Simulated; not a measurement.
# Mg6Dy2, r2SCAN +U: a self-consistent calculation at fixed positions

Program: an electronic-structure code (development build), plane waves with its own PAW datasets. The cell is a known structure type with other elements put in, at an estimated volume. It was generated, and needn't be a real material.

## Input

Lengths are in Å, energies in eV and positions fractional. Keys for the starting density, mixing and convergence are left out.

```yaml
crystal:
  lattice:
    - [3.69417357, 3.69417357, 7.38834714]
    - [-3.69417357, 3.69417357, 0.0]
    - [3.69417357, 3.69417357, 0.0]
  atoms:
    - { symbol: Mg, position: [0.0, 0.5, 0.5] }
    - { symbol: Mg, position: [0.5, 0.0, 0.5] }
    - { symbol: Dy, position: [0.0, 0.0, 0.0], spin: 5.0 }
    - { symbol: Dy, position: [0.5, 0.5, 0.0], spin: -5.0 }
    - { symbol: Mg, position: [0.25, 0.0, 0.25] }
    - { symbol: Mg, position: [0.75, 0.5, 0.25] }
    - { symbol: Mg, position: [0.25, 0.5, 0.75] }
    - { symbol: Mg, position: [0.75, 0.0, 0.75] }
kpoints:
  mp_grid: { grid: [3, 4, 4], shift: [0.5, 0.0, 0.0] }
magnetization:
  spin_polarized: true
scf:
  occupations: { method: gaussian, width: 0.0806 }
hamiltonian:
  pseudopotentials: { kind: paw }
  xc: r2scan
  hubbard:
    projectors: all-electron-ortho-atomic
    sites: [{ species: Dy, l: f, u_eff: 3.93 }]
basis:
  ecutwfc: 500
```

## Result

- Free energy: -32794.9269 eV per cell, -4099.3659 eV per atom (its zero depends on the PAW datasets)
- Energy extrapolated to zero smearing: -32794.9219 eV per cell
- Valence electrons: 100
- k-points at the start of the run: 21
- Spin: collinear
- Total spin moment of the cell: about 0.0 μB

Electrons near each atom are the smooth valence density's integral over a sphere (radii in Å: Mg 1.40, Dy 1.40). The spheres may overlap, only waves up to 11 Å⁻¹ are summed, and the values aren't ionic charges. The spin moments are the program's own, from other spheres that don't overlap.

| Atom | Electrons | Spin moment, μB |
|---|---|---|
| Mg 1 | 8.81 | 0.01 |
| Mg 2 | 8.81 | -0.01 |
| Dy 3 | 17.66 | 5.27 |
| Dy 4 | 17.66 | -5.27 |
| Mg 5 | 8.90 | -0.01 |
| Mg 6 | 8.90 | 0.01 |
| Mg 7 | 8.90 | 0.01 |
| Mg 8 | 8.90 | -0.01 |

Long-wave Fourier components of the smooth valence density, as its integral over the cell times exp(-iG·r), in electrons:

| h k l | d, Å | Re | Im |
|---|---|---|---|
| 0 0 1 | 4.266 | 14.2 | 0.00 |
| 1 1 0 | 4.266 | 14.2 | 0.00 |
| 1 -1 0 | 4.266 | 14.2 | 0.00 |
| 2 0 1 | 4.266 | 14.2 | 0.00 |
| 1 1 1 | 3.694 | 12.8 | 0.00 |
| 1 -1 1 | 3.694 | 12.8 | 0.00 |
| 2 0 0 | 3.694 | 12.8 | 0.00 |
| 0 2 0 | 2.612 | 61.9 | 0.00 |
| 1 1 -1 | 2.612 | 61.9 | 0.00 |
| 1 -1 -1 | 2.612 | 61.9 | 0.00 |
| 2 0 2 | 2.612 | 61.9 | 0.00 |
| 3 1 1 | 2.612 | 62.0 | 0.00 |
| 3 -1 1 | 2.612 | 62.0 | 0.00 |
| 0 2 1 | 2.228 | 7.14 | 0.00 |

This state isn't known to be the ground state. An open f shell has many self-consistent states, and a run often ends in a higher one.
